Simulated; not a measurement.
# F6FeSn, PBE: a self-consistent calculation at fixed positions

Program: an electronic-structure code (development build), plane waves with its own PAW datasets. The cell is a slab in vacuum. It was generated, and needn't be a real material.

## Input

Lengths are in Å, energies in eV and positions fractional. Keys for the starting density, mixing and convergence are left out.

```yaml
crystal:
  lattice:
    - [5.657823, 0.0, 0.0]
    - [2.447671, -4.687589, 0.0]
    - [0.0, 0.0, 13.808855]
  atoms:
    - { symbol: F, position: [0.006218, 0.781415, 0.226004] }
    - { symbol: F, position: [0.191399, 0.040214, 0.116681] }
    - { symbol: F, position: [0.1958, 0.544263, 0.030743] }
    - { symbol: F, position: [0.497994, 0.661929, 0.283878] }
    - { symbol: F, position: [0.684062, 0.708789, 0.088386] }
    - { symbol: F, position: [0.576621, 0.280274, 0.153623] }
    - { symbol: Fe, position: [0.229564, 0.233375, 0.244873] }
    - { symbol: Sn, position: [0.918781, 0.876894, 0.092251] }
kpoints:
  mp_grid: { grid: [4, 4, 1], shift: [0.5, 0.0, 0.0] }
magnetization:
  spin_polarized: false
scf:
  occupations: { method: fermi_dirac, width: 0.147 }
  lower_state_search: "off"
hamiltonian:
  pseudopotentials: { kind: paw }
  xc: pbe
basis:
  ecutwfc: 420
```

## Result

- Free energy: -15347.2931 eV per cell, -1918.4116 eV per atom (its zero depends on the PAW datasets)
- Energy extrapolated to zero smearing: -15346.8453 eV per cell
- Valence electrons: 72
- k-points at the start of the run: 8
- Spin: not polarised

Electrons near each atom are the smooth valence density's integral over a sphere (radii in Å: F 0.96, Fe 1.40, Sn 1.40). The spheres may overlap, only waves up to 11 Å⁻¹ are summed, and the values aren't ionic charges.

| Atom | Electrons |
|---|---|
| F 1 | 6.71 |
| F 2 | 6.64 |
| F 3 | 6.67 |
| F 4 | 6.49 |
| F 5 | 6.68 |
| F 6 | 6.56 |
| Fe 7 | 14.56 |
| Sn 8 | 12.62 |

Long-wave Fourier components of the smooth valence density, as its integral over the cell times exp(-iG·r), in electrons:

| h k l | d, Å | Re | Im |
|---|---|---|---|
| 0 0 1 | 13.809 | 33.1 | -52.0 |
| 0 0 2 | 6.904 | -14.8 | -32.8 |
| 1 0 0 | 5.015 | 7.01 | -11.8 |
| 1 0 1 | 4.714 | -1.92 | -2.58 |
| 1 0 -1 | 4.714 | 18.7 | 2.57 |
| 0 1 0 | 4.688 | 3.76 | 6.08 |
| 1 1 0 | 4.668 | -5.77 | 8.66 |
| 0 0 3 | 4.603 | -7.28 | -2.66 |
| 0 1 1 | 4.439 | 3.20 | 3.02 |
| 0 1 -1 | 4.439 | 3.59 | 11.9 |
| 1 1 1 | 4.422 | 1.65 | 16.4 |
| 1 1 -1 | 4.422 | -2.59 | 5.78 |
| 1 0 2 | 4.058 | 7.78 | 2.27 |
| 1 0 -2 | 4.058 | 1.17 | 18.2 |

This state isn't known to be the ground state.
